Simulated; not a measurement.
# Ag2As4Nd2, a composed functional: a self-consistent calculation at fixed positions

Program: an electronic-structure code (development build), plane waves with its own PAW datasets. The cell is a known structure type with other elements put in, at an estimated volume. It was generated, and needn't be a real material.

## Input

Lengths are in Å, energies in eV and positions fractional. Keys for the starting density, mixing and convergence are left out.

```yaml
crystal:
  lattice:
    - [4.11884751, 0.0, 0.0]
    - [0.0, 4.11884751, 0.0]
    - [0.0, 0.0, 10.63241874]
  atoms:
    - { symbol: Ag, position: [0.75, 0.25, 0.0] }
    - { symbol: Ag, position: [0.25, 0.75, 0.0] }
    - { symbol: As, position: [0.25, 0.25, 0.1747] }
    - { symbol: As, position: [0.75, 0.75, 0.8253] }
    - { symbol: Nd, position: [0.25, 0.25, 0.7293] }
    - { symbol: Nd, position: [0.75, 0.75, 0.2707] }
    - { symbol: As, position: [0.75, 0.25, 0.5] }
    - { symbol: As, position: [0.25, 0.75, 0.5] }
kpoints:
  mp_grid: { grid: [5, 5, 2], shift: [0.5, 0.5, 0.0] }
magnetization:
  spin_polarized: false
scf:
  occupations: { method: fermi_dirac }
  lower_state_search: standard
hamiltonian:
  pseudopotentials: { kind: paw }
  xc: { exchange: r2scan, correlation: pbe }
basis:
  ecutwfc: 500
```

## Result

- Free energy: -49353.0616 eV per cell, -6169.1327 eV per atom (its zero depends on the PAW datasets)
- Energy extrapolated to zero smearing: -49352.7065 eV per cell
- Valence electrons: 126
- k-points at the start of the run: 26 (the crystal's symmetry wasn't imposed)
- Spin: not polarised

Electrons near each atom are the smooth valence density's integral over a sphere (radii in Å: Ag 1.40, As 1.40, Nd 1.40). The spheres may overlap, only waves up to 11 Å⁻¹ are summed, and the values aren't ionic charges.

| Atom | Electrons |
|---|---|
| Ag 1 | 18.12 |
| Ag 2 | 18.12 |
| As 3 | 14.14 |
| As 4 | 14.14 |
| Nd 5 | 11.45 |
| Nd 6 | 11.45 |
| As 7 | 13.88 |
| As 8 | 13.90 |

Long-wave Fourier components of the smooth valence density, as its integral over the cell times exp(-iG·r), in electrons:

| h k l | d, Å | Re | Im |
|---|---|---|---|
| 0 0 1 | 10.632 | 17.5 | 0.00 |
| 0 0 2 | 5.316 | 23.3 | 0.00 |
| 0 1 1 | 3.841 | -4.04 | -0.01 |
| 0 1 -1 | 3.841 | 4.04 | -0.01 |
| 1 0 1 | 3.841 | -4.04 | 0.01 |
| 1 0 -1 | 3.841 | 4.04 | 0.01 |
| 0 0 3 | 3.544 | -10.1 | 0.00 |
| 0 1 2 | 3.256 | -20.9 | 0.01 |
| 0 1 -2 | 3.256 | 20.9 | 0.01 |
| 1 0 2 | 3.256 | -20.9 | -0.01 |
| 1 0 -2 | 3.256 | 20.9 | -0.01 |
| 1 1 0 | 2.913 | 12.3 | 0.00 |
| 1 -1 0 | 2.913 | -12.3 | 0.00 |
| 1 1 1 | 2.809 | -2.35 | 0.00 |

This state isn't known to be the ground state.
